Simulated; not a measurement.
# YNaS2, PBE: a self-consistent calculation at fixed positions

Program: an electronic-structure code (development build), plane waves with its own PAW datasets. The cell is a known structure type with other elements put in, at an estimated volume, with no exact symmetry. It was generated, and needn't be a real material.

## Input

Lengths are in Å, energies in eV and positions fractional. Keys for the starting density, mixing and convergence are left out.

```yaml
crystal:
  lattice:
    - [3.80779333, 0.0053295, -0.00141075]
    - [-1.89928103, 3.30662759, 0.00904857]
    - [-1.90471636, 1.11654234, 6.43869556]
  atoms:
    - { symbol: "Y", position: [0.482609, 0.465, 0.488186] }
    - { symbol: Na, position: [0.0152, 0.983585, 0.982232] }
    - { symbol: S, position: [0.229723, 0.721135, 0.727624] }
    - { symbol: S, position: [0.769486, 0.221563, 0.283671] }
kpoints:
  mp_grid: { grid: [6, 6, 3], shift: [0.5, 0.5, 0.0] }
magnetization:
  spin_polarized: false
scf:
  occupations: { method: fermi_dirac, width: 0.0404 }
hamiltonian:
  pseudopotentials: { kind: paw }
  xc: pbe
basis:
  ecutwfc: 420
```

## Result

- Free energy: -7146.2449 eV per cell, -1786.5612 eV per atom (its zero depends on the PAW datasets)
- Energy extrapolated to zero smearing: -7146.2449 eV per cell
- Valence electrons: 32
- k-points at the start of the run: 54
- Spin: not polarised

Electrons near each atom are the smooth valence density's integral over a sphere (radii in Å: Y 1.40, Na 1.40, S 1.32). The spheres may overlap, only waves up to 11 Å⁻¹ are summed, and the values aren't ionic charges.

| Atom | Electrons |
|---|---|
| Y 1 | 9.07 |
| Na 2 | 8.34 |
| S 3 | 5.48 |
| S 4 | 5.55 |

Long-wave Fourier components of the smooth valence density, as its integral over the cell times exp(-iG·r), in electrons:

| h k l | d, Å | Re | Im |
|---|---|---|---|
| 0 0 1 | 6.435 | -2.62 | 0.35 |
| 0 1 0 | 3.259 | 1.24 | -0.55 |
| 1 0 0 | 3.258 | 1.94 | -1.28 |
| 1 -1 -1 | 3.251 | 1.25 | -1.10 |
| 0 0 2 | 3.218 | 6.64 | 2.79 |
| 0 1 1 | 3.135 | 6.21 | 2.23 |
| 1 0 -1 | 3.125 | 6.32 | -1.42 |
| 1 -1 0 | 3.117 | 6.44 | -0.92 |
| 1 0 1 | 2.729 | 15.3 | 0.80 |
| 1 -1 -2 | 2.726 | 14.7 | -4.27 |
| 0 1 -1 | 2.723 | 15.4 | 1.58 |
| 0 1 2 | 2.519 | 3.22 | 0.60 |
| 1 0 -2 | 2.508 | 2.51 | -1.71 |
| 1 -1 1 | 2.503 | 3.03 | -0.61 |

This state isn't known to be the ground state.
